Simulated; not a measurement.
# Eu4S8Si2, r2SCAN: a self-consistent calculation at fixed positions

Program: an electronic-structure code (development build), plane waves with its own PAW datasets. The cell is strained, with displaced atoms. It was generated, and needn't be a real material.

## Input

Lengths are in Å, energies in eV and positions fractional. Keys for the starting density, mixing and convergence are left out.

```yaml
crystal:
  lattice:
    - [6.63038, -0.043717, 0.036761]
    - [-0.044242, 6.685415, -0.014367]
    - [-2.600651, 0.000452, 7.790356]
  atoms:
    - { symbol: Eu, position: [0.7863, 0.254523, 0.443499] }
    - { symbol: Eu, position: [0.21543, 0.742122, 0.544089] }
    - { symbol: S, position: [0.008691, 0.001382, 0.238295] }
    - { symbol: S, position: [0.996204, 0.499166, 0.765365] }
    - { symbol: S, position: [0.997511, 0.995977, 0.765465] }
    - { symbol: S, position: [0.004678, 0.492184, 0.242312] }
    - { symbol: S, position: [0.418938, 0.249491, 0.136727] }
    - { symbol: S, position: [0.57582, 0.752195, 0.862971] }
    - { symbol: Eu, position: [0.725924, 0.253152, 0.92353] }
    - { symbol: Eu, position: [0.281714, 0.747711, 0.080679] }
    - { symbol: S, position: [0.386805, 0.249638, 0.561971] }
    - { symbol: S, position: [0.6136, 0.755647, 0.433617] }
    - { symbol: Si, position: [0.218135, 0.252674, 0.29527] }
    - { symbol: Si, position: [0.774989, 0.748014, 0.704565] }
kpoints:
  mp_grid: { grid: [3, 3, 3], shift: [0.5, 0.0, 0.5] }
magnetization:
  spin_polarized: false
scf:
  occupations: { method: fermi_dirac }
  lower_state_search: standard
hamiltonian:
  pseudopotentials: { kind: paw }
  xc: r2scan
total_charge: -1
basis:
  ecutwfc: 500
```

## Result

- Free energy: -43629.0613 eV per cell, -3116.3615 eV per atom (its zero depends on the PAW datasets)
- Energy extrapolated to zero smearing: -43628.7086 eV per cell
- Valence electrons: 125
- k-points at the start of the run: 14
- Spin: not polarised

Electrons near each atom are the smooth valence density's integral over a sphere (radii in Å: Eu 1.40, S 1.32, Si 1.40). The spheres may overlap, only waves up to 11 Å⁻¹ are summed, and the values aren't ionic charges.

| Atom | Electrons |
|---|---|
| Eu 1 | 14.78 |
| Eu 2 | 14.78 |
| S 3 | 5.51 |
| S 4 | 5.47 |
| S 5 | 5.47 |
| S 6 | 5.54 |
| S 7 | 5.47 |
| S 8 | 5.47 |
| Eu 9 | 14.77 |
| Eu 10 | 14.77 |
| S 11 | 5.45 |
| S 12 | 5.44 |
| Si 13 | 4.21 |
| Si 14 | 4.04 |

Long-wave Fourier components of the smooth valence density, as its integral over the cell times exp(-iG·r), in electrons:

| h k l | d, Å | Re | Im |
|---|---|---|---|
| 0 0 1 | 7.805 | -5.18 | -1.64 |
| 0 1 0 | 6.685 | -1.45 | -0.21 |
| 1 0 0 | 6.300 | 6.10 | -0.26 |
| 1 0 -1 | 5.878 | 3.68 | 0.55 |
| 0 1 -1 | 5.088 | 4.71 | -0.35 |
| 0 1 1 | 5.067 | -3.41 | -0.53 |
| 1 -1 0 | 4.617 | -36.6 | 1.26 |
| 1 1 0 | 4.553 | 35.8 | -0.88 |
| 1 -1 -1 | 4.436 | -3.25 | -0.91 |
| 1 1 -1 | 4.393 | 4.33 | 0.09 |
| 1 0 1 | 4.292 | -16.0 | 0.54 |
| 1 0 -2 | 3.906 | 21.6 | -1.80 |
| 0 0 2 | 3.902 | 18.1 | 1.83 |
| 1 -1 1 | 3.631 | 0.36 | 0.99 |

This state isn't known to be the ground state.
